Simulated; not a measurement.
# GeTiPt, r2SCAN: a self-consistent calculation at fixed positions

Program: an electronic-structure code (development build), plane waves with its own PAW datasets. The cell is a known structure type with other elements put in, then strained and with its atoms displaced. It was generated, and needn't be a real material.

## Input

Lengths are in Å, energies in eV and positions fractional. Keys for the starting density, mixing and convergence are left out.

```yaml
crystal:
  lattice:
    - [-0.005758, 2.92577, 2.931834]
    - [2.94287, 0.025353, 2.900723]
    - [3.003264, 2.955053, -0.035041]
  atoms:
    - { symbol: Ge, position: [0.467942, 0.525059, 0.504331] }
    - { symbol: Ti, position: [0.985421, 0.003878, 0.017157] }
    - { symbol: Pt, position: [0.295734, 0.211511, 0.258759] }
kpoints:
  mp_grid: { grid: [5, 5, 5], shift: [0.5, 0.5, 0.0] }
magnetization:
  spin_polarized: false
scf:
  occupations: { method: fermi_dirac }
  lower_state_search: "off"
hamiltonian:
  pseudopotentials: { kind: paw }
  xc: r2scan
basis:
  ecutwfc: 500
```

## Result

- Free energy: -19346.4297 eV per cell, -6448.8099 eV per atom (its zero depends on the PAW datasets)
- Energy extrapolated to zero smearing: -19346.4293 eV per cell
- Valence electrons: 44
- k-points at the start of the run: 63
- Spin: not polarised

Electrons near each atom are the smooth valence density's integral over a sphere (radii in Å: Ge 1.40, Ti 1.40, Pt 1.40). The spheres may overlap, only waves up to 11 Å⁻¹ are summed, and the values aren't ionic charges.

| Atom | Electrons |
|---|---|
| Ge 1 | 13.39 |
| Ti 2 | 11.10 |
| Pt 3 | 17.52 |

Long-wave Fourier components of the smooth valence density, as the integral over the cell of the density times exp(-iG·r), in electrons:

| h k l | d, Å | Re | Im |
|---|---|---|---|
| 0 0 1 | 3.449 | -3.11 | -12.8 |
| 1 0 0 | 3.404 | -5.70 | -12.9 |
| 1 1 1 | 3.395 | -1.18 | 11.5 |
| 0 1 0 | 3.357 | 0.64 | -10.2 |
| 0 1 1 | 2.975 | 6.02 | -4.74 |
| 1 1 0 | 2.933 | 6.01 | 1.38 |
| 1 0 1 | 2.927 | 6.51 | 5.11 |
| 1 0 -1 | 2.112 | 19.2 | 1.14 |
| 1 1 2 | 2.106 | 19.5 | -1.90 |
| 0 1 -1 | 2.073 | 18.9 | 1.41 |
| 2 1 1 | 2.071 | 18.5 | -0.66 |
| 1 -1 0 | 2.068 | 17.7 | -0.18 |
| 1 2 1 | 2.066 | 19.0 | -0.43 |
| 0 1 2 | 1.810 | -3.22 | 5.47 |

This state isn't known to be the ground state.
